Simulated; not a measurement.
# Sn4O8, PBE: a self-consistent calculation at fixed positions

Program: an electronic-structure code (development build), plane waves with its own PAW datasets. The cell is disordered. It was generated, and needn't be a real material.

## Input

Lengths are in Å, energies in eV and positions fractional. Keys for the starting density, mixing and convergence are left out.

```yaml
crystal:
  lattice:
    - [5.413036, -0.214203, 1.265447]
    - [-0.018557, 4.31168, 3.32294]
    - [-0.582615, -1.261362, 5.22421]
  atoms:
    - { symbol: Sn, position: [0.647288, 0.412052, 0.428199] }
    - { symbol: Sn, position: [0.459216, 0.925586, 0.442207] }
    - { symbol: Sn, position: [0.078677, 0.156328, 0.705703] }
    - { symbol: Sn, position: [0.627697, 0.903591, 0.93192] }
    - { symbol: O, position: [0.91495, 0.924874, 0.381399] }
    - { symbol: O, position: [0.754438, 0.215046, 0.099624] }
    - { symbol: O, position: [0.219706, 0.710753, 0.255719] }
    - { symbol: O, position: [0.355614, 0.450406, 0.120917] }
    - { symbol: O, position: [0.02862, 0.391006, 0.107909] }
    - { symbol: O, position: [0.624718, 0.522248, 0.819003] }
    - { symbol: O, position: [0.308597, 0.462, 0.777036] }
    - { symbol: O, position: [0.960204, 0.580377, 0.739727] }
kpoints:
  mp_grid: { grid: [3, 4, 4], shift: [0.5, 0.0, 0.0] }
magnetization:
  spin_polarized: false
scf:
  occupations: { method: fermi_dirac }
  lower_state_search: "off"
hamiltonian:
  pseudopotentials: { kind: paw }
  xc: pbe
basis:
  ecutwfc: 420
```

## Result

- Free energy: -28607.4798 eV per cell, -2383.9567 eV per atom (its zero depends on the PAW datasets)
- Energy extrapolated to zero smearing: -28607.3835 eV per cell
- Valence electrons: 104
- k-points at the start of the run: 26
- Spin: not polarised

Electrons near each atom are the smooth valence density's integral over a sphere (radii in Å: Sn 1.40, O 0.95). The spheres may overlap, only waves up to 11 Å⁻¹ are summed, and the values aren't ionic charges.

| Atom | Electrons |
|---|---|
| Sn 1 | 12.24 |
| Sn 2 | 12.24 |
| Sn 3 | 12.11 |
| Sn 4 | 12.24 |
| O 5 | 5.34 |
| O 6 | 5.45 |
| O 7 | 5.35 |
| O 8 | 5.37 |
| O 9 | 5.31 |
| O 10 | 5.46 |
| O 11 | 5.43 |
| O 12 | 5.33 |

Long-wave Fourier components of the smooth valence density, as its integral over the cell times exp(-iG·r), in electrons:

| h k l | d, Å | Re | Im |
|---|---|---|---|
| 1 0 0 | 5.510 | -8.45 | 6.77 |
| 0 1 0 | 4.967 | -3.99 | -4.14 |
| 0 0 1 | 4.922 | -2.29 | 2.68 |
| 0 1 1 | 4.505 | -2.45 | -2.36 |
| 1 0 1 | 3.846 | 2.70 | 8.46 |
| 1 1 0 | 3.805 | 1.43 | -5.84 |
| 1 1 1 | 3.748 | 0.40 | -1.72 |
| 1 -1 0 | 3.583 | -2.24 | 12.0 |
| 1 0 -1 | 3.518 | 1.22 | -3.56 |
| 1 -1 -1 | 3.275 | 3.33 | 2.36 |
| 0 1 -1 | 2.957 | -8.51 | -0.23 |
| 2 0 0 | 2.755 | 5.84 | -11.9 |
| 0 2 1 | 2.689 | 11.0 | 3.77 |
| 0 1 2 | 2.667 | -2.96 | 8.38 |

This state isn't known to be the ground state.
